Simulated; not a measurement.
# As2CaZn2, r2SCAN0: a self-consistent calculation at fixed positions

Program: an electronic-structure code (development build), plane waves with its own PAW datasets. The cell is strained, with displaced atoms. It was generated, and needn't be a real material.

## Input

Lengths are in Å, energies in eV and positions fractional. Keys for the starting density, mixing and convergence are left out.

```yaml
crystal:
  lattice:
    - [4.078346, -0.010424, -0.019093]
    - [-2.048201, 3.503893, 0.010515]
    - [-0.032158, 0.001884, 6.876859]
  atoms:
    - { symbol: As, position: [0.346324, 0.683254, 0.250832] }
    - { symbol: As, position: [0.699417, 0.347655, 0.713219] }
    - { symbol: Ca, position: [0.020669, 0.96828, 0.971623] }
    - { symbol: Zn, position: [0.284959, 0.617638, 0.609322] }
    - { symbol: Zn, position: [0.728062, 0.397711, 0.370898] }
kpoints:
  mp_grid: { grid: [3, 3, 2], shift: [0, 0, 0] }
magnetization:
  spin_polarized: false
scf:
  occupations: { method: gaussian, width: 0.1077 }
hamiltonian:
  pseudopotentials: { kind: paw }
  xc: r2scan0
basis:
  ecutwfc: 500
```

## Result

The hybrid ran on the mesh above. Its free energy and density were then corrected to a 5×5×3 mesh, by adding the change that an r2SCAN run showed between the two meshes.

- Free energy: -18200.8464 eV per cell, -3640.1693 eV per atom (its zero depends on the PAW datasets)
- Valence electrons: 64
- k-points at the start of the run: 10
- Spin: not polarised

Electrons near each atom are the smooth valence density's integral over a sphere (radii in Å: As 1.40, Ca 1.40, Zn 1.40). The spheres may overlap, only waves up to 11 Å⁻¹ are summed, and the values aren't ionic charges.

| Atom | Electrons |
|---|---|
| As 1 | 14.39 |
| As 2 | 14.54 |
| Ca 3 | 8.45 |
| Zn 4 | 11.59 |
| Zn 5 | 11.54 |

Long-wave Fourier components of the smooth valence density, as the integral over the cell of the density times exp(-iG·r), in electrons:

| h k l | d, Å | Re | Im |
|---|---|---|---|
| 0 0 1 | 6.877 | -10.9 | 0.12 |
| 1 -1 0 | 3.531 | -15.5 | -1.55 |
| 1 0 0 | 3.516 | -6.84 | 0.76 |
| 0 1 0 | 3.499 | -18.8 | 2.99 |
| 0 0 2 | 3.438 | -13.9 | -2.46 |
| 1 -1 -1 | 3.152 | 5.86 | -1.20 |
| 1 0 -1 | 3.140 | 15.3 | -5.81 |
| 1 -1 1 | 3.131 | 20.2 | 0.07 |
| 1 0 1 | 3.120 | 2.08 | 1.10 |
| 0 1 1 | 3.119 | 26.7 | 2.45 |
| 0 1 -1 | 3.118 | 6.48 | 1.75 |
| 1 -1 -2 | 2.474 | 2.47 | -4.84 |
| 1 0 -2 | 2.468 | 22.1 | -6.00 |
| 1 -1 2 | 2.453 | 23.0 | 2.90 |

This state isn't known to be the ground state.
